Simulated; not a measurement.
# S16P16, PBE: a self-consistent calculation at fixed positions

Program: an electronic-structure code (development build), plane waves with its own PAW datasets. The cell is a slab in vacuum. It was generated, and needn't be a real material.

## Input

Lengths are in Å, energies in eV and positions fractional. Keys for the starting density, mixing and convergence are left out.

```yaml
crystal:
  lattice:
    - [8.398866, 0.0, 0.0]
    - [1.05827, 6.347656, 0.0]
    - [0.0, 0.0, 21.142446]
  atoms:
    - { symbol: S, position: [0.287141, 0.53637, 0.090912] }
    - { symbol: S, position: [0.387502, 0.573667, 0.407972] }
    - { symbol: S, position: [0.778766, 0.471237, 0.117855] }
    - { symbol: S, position: [0.898494, 0.50696, 0.42588] }
    - { symbol: P, position: [0.196808, 0.560034, 0.189291] }
    - { symbol: P, position: [0.285534, 0.599409, 0.495805] }
    - { symbol: P, position: [0.398104, 0.26191, 0.091042] }
    - { symbol: P, position: [0.506468, 0.293912, 0.402471] }
    - { symbol: P, position: [0.89223, 0.458985, 0.025312] }
    - { symbol: P, position: [0.977067, 0.51158, 0.333819] }
    - { symbol: P, position: [0.681549, 0.7885, 0.124284] }
    - { symbol: P, position: [0.777369, 0.817237, 0.423194] }
    - { symbol: S, position: [0.346399, 0.077894, 0.245252] }
    - { symbol: S, position: [0.416549, 0.120514, 0.558724] }
    - { symbol: S, position: [0.841632, 0.971316, 0.274736] }
    - { symbol: S, position: [0.952437, 0.01294, 0.580115] }
    - { symbol: S, position: [0.394252, 0.526111, 0.235526] }
    - { symbol: S, position: [0.529416, 0.541731, 0.533963] }
    - { symbol: S, position: [0.218948, 0.100973, 0.113368] }
    - { symbol: S, position: [0.28722, 0.151176, 0.416259] }
    - { symbol: S, position: [0.776269, 0.542095, 0.283685] }
    - { symbol: S, position: [0.878853, 0.58239, 0.590797] }
    - { symbol: S, position: [0.857115, 0.930044, 0.110548] }
    - { symbol: S, position: [0.94649, 0.949907, 0.409843] }
    - { symbol: P, position: [0.498756, 0.247595, 0.199684] }
    - { symbol: P, position: [0.606039, 0.269799, 0.50135] }
    - { symbol: P, position: [0.145975, 0.225442, 0.195059] }
    - { symbol: P, position: [0.237378, 0.258859, 0.504391] }
    - { symbol: P, position: [0.551723, 0.803942, 0.01345] }
    - { symbol: P, position: [0.665731, 0.838467, 0.318404] }
    - { symbol: P, position: [0.939595, 0.807597, 0.014226] }
    - { symbol: P, position: [0.069774, 0.832963, 0.326015] }
kpoints:
  mp_grid: { grid: [2, 3, 1], shift: [0.5, 0.0, 0.0] }
magnetization:
  spin_polarized: false
scf:
  occupations: { method: fermi_dirac }
  lower_state_search: "off"
hamiltonian:
  pseudopotentials: { kind: paw }
  xc: pbe
basis:
  ecutwfc: 420
```

## Result

- Free energy: -26512.7661 eV per cell, -828.5239 eV per atom (its zero depends on the PAW datasets)
- Energy extrapolated to zero smearing: -26512.5380 eV per cell
- Valence electrons: 176
- k-points at the start of the run: 3
- Spin: not polarised

Electrons near each atom are the smooth valence density's integral over a sphere (radii in Å: S 1.32, P 1.39). The spheres may overlap, only waves up to 11 Å⁻¹ are summed, and the values aren't ionic charges.

| Atom | Electrons |
|---|---|
| S 1 | 5.73 |
| S 2 | 5.83 |
| S 3 | 5.47 |
| S 4 | 5.56 |
| P 5 | 5.10 |
| P 6 | 4.83 |
| P 7 | 5.32 |
| P 8 | 5.09 |
| P 9 | 4.27 |
| P 10 | 5.13 |
| P 11 | 5.13 |
| P 12 | 5.39 |
| S 13 | 5.60 |
| S 14 | 5.46 |
| S 15 | 5.48 |
| S 16 | 4.75 |
| S 17 | 5.83 |
| S 18 | 5.69 |
| S 19 | 5.78 |
| S 20 | 5.55 |
| S 21 | 5.65 |
| S 22 | 4.77 |
| S 23 | 5.65 |
| S 24 | 5.90 |
| P 25 | 5.01 |
| P 26 | 5.01 |
| P 27 | 5.16 |
| P 28 | 5.17 |
| P 29 | 3.84 |
| P 30 | 4.88 |
| P 31 | 4.20 |
| P 32 | 4.62 |

Long-wave Fourier components of the smooth valence density, as its integral over the cell times exp(-iG·r), in electrons:

| h k l | d, Å | Re | Im |
|---|---|---|---|
| 0 0 1 | 21.142 | -27.5 | -80.1 |
| 0 0 2 | 10.571 | 23.0 | -16.9 |
| 1 0 0 | 8.284 | 0.03 | 1.71 |
| 1 0 1 | 7.713 | -0.07 | 1.66 |
| 1 0 -1 | 7.713 | 5.50 | 0.49 |
| 0 0 3 | 7.048 | -13.0 | -12.6 |
| 1 0 2 | 6.521 | -8.25 | 5.47 |
| 1 0 -2 | 6.521 | 1.96 | -2.15 |
| 0 1 0 | 6.348 | -10.5 | 1.08 |
| 0 1 1 | 6.080 | 3.55 | 9.52 |
| 0 1 -1 | 6.080 | 1.83 | 1.55 |
| 1 1 0 | 5.494 | -16.1 | 15.6 |
| 0 1 2 | 5.442 | -13.8 | 0.87 |
| 0 1 -2 | 5.442 | 3.04 | -1.20 |

This state isn't known to be the ground state.
